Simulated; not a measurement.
# Cs2Se6TlYZn2, PBE: a self-consistent calculation at fixed positions

Program: an electronic-structure code (development build), plane waves with its own PAW datasets. The cell is a crystal's, with a point defect. It was generated, and needn't be a real material.

## Input

Lengths are in Å, energies in eV and positions fractional. Keys for the starting density, mixing and convergence are left out.

```yaml
crystal:
  lattice:
    - [3.976096, -0.016261, 0.000623]
    - [2.019099, -7.847046, -0.005528]
    - [-0.001645, -0.008071, -10.555206]
  atoms:
    - { symbol: Cs, position: [0.758944, 0.511126, 0.747083] }
    - { symbol: Cs, position: [0.250398, 0.482707, 0.250796] }
    - { symbol: Se, position: [0.382223, 0.237992, 0.939696] }
    - { symbol: Se, position: [0.619904, 0.758404, 0.442697] }
    - { symbol: Se, position: [0.623666, 0.763175, 0.06223] }
    - { symbol: Se, position: [0.371491, 0.243473, 0.55327] }
    - { symbol: Tl, position: [0.005788, 0.999432, 0.001048] }
    - { symbol: "Y", position: [0.998238, 0.001777, 0.499914] }
    - { symbol: Se, position: [0.041876, 0.892557, 0.752111] }
    - { symbol: Se, position: [0.949112, 0.106865, 0.247104] }
    - { symbol: Zn, position: [0.461716, 0.085802, 0.750963] }
    - { symbol: Zn, position: [0.553322, 0.911842, 0.251243] }
kpoints:
  mp_grid: { grid: [5, 3, 2], shift: [0.0, 0.5, 0.0] }
magnetization:
  spin_polarized: false
scf:
  occupations: { method: gaussian, width: 0.0992 }
  lower_state_search: "off"
hamiltonian:
  pseudopotentials: { kind: paw }
  xc: pbe
basis:
  ecutwfc: 420
```

## Result

- Free energy: -66098.2984 eV per cell, -5508.1915 eV per atom (its zero depends on the PAW datasets)
- Energy extrapolated to zero smearing: -66098.2984 eV per cell
- Valence electrons: 162
- k-points at the start of the run: 16
- Spin: not polarised

Electrons near each atom are the smooth valence density's integral over a sphere (radii in Å: Cs 1.40, Se 1.40, Tl 1.40, Y 1.40, Zn 1.40). The spheres may overlap, only waves up to 11 Å⁻¹ are summed, and the values aren't ionic charges.

| Atom | Electrons |
|---|---|
| Cs 1 | 6.70 |
| Cs 2 | 6.70 |
| Se 3 | 15.06 |
| Se 4 | 15.15 |
| Se 5 | 15.07 |
| Se 6 | 15.13 |
| Tl 7 | 11.27 |
| Y 8 | 8.91 |
| Se 9 | 15.15 |
| Se 10 | 15.16 |
| Zn 11 | 11.49 |
| Zn 12 | 11.54 |

Long-wave Fourier components of the smooth valence density, as its integral over the cell times exp(-iG·r), in electrons:

| h k l | d, Å | Re | Im |
|---|---|---|---|
| 0 0 1 | 10.555 | 1.85 | -0.63 |
| 0 1 0 | 7.839 | 52.8 | -0.18 |
| 0 1 1 | 6.298 | 16.2 | -0.11 |
| 0 1 -1 | 6.289 | -9.36 | 0.24 |
| 0 0 2 | 5.278 | -0.74 | 0.17 |
| 0 1 2 | 4.381 | -7.34 | -0.48 |
| 0 1 -2 | 4.375 | -9.05 | -0.87 |
| 0 2 0 | 3.919 | -11.5 | 0.89 |
| 1 1 0 | 3.861 | -18.0 | 1.18 |
| 1 0 0 | 3.847 | -14.7 | 1.15 |
| 0 2 1 | 3.676 | -1.30 | 0.49 |
| 0 2 -1 | 3.672 | 6.19 | -0.64 |
| 1 1 1 | 3.626 | -15.0 | 0.61 |
| 1 1 -1 | 3.626 | 19.7 | 0.40 |

This state isn't known to be the ground state.
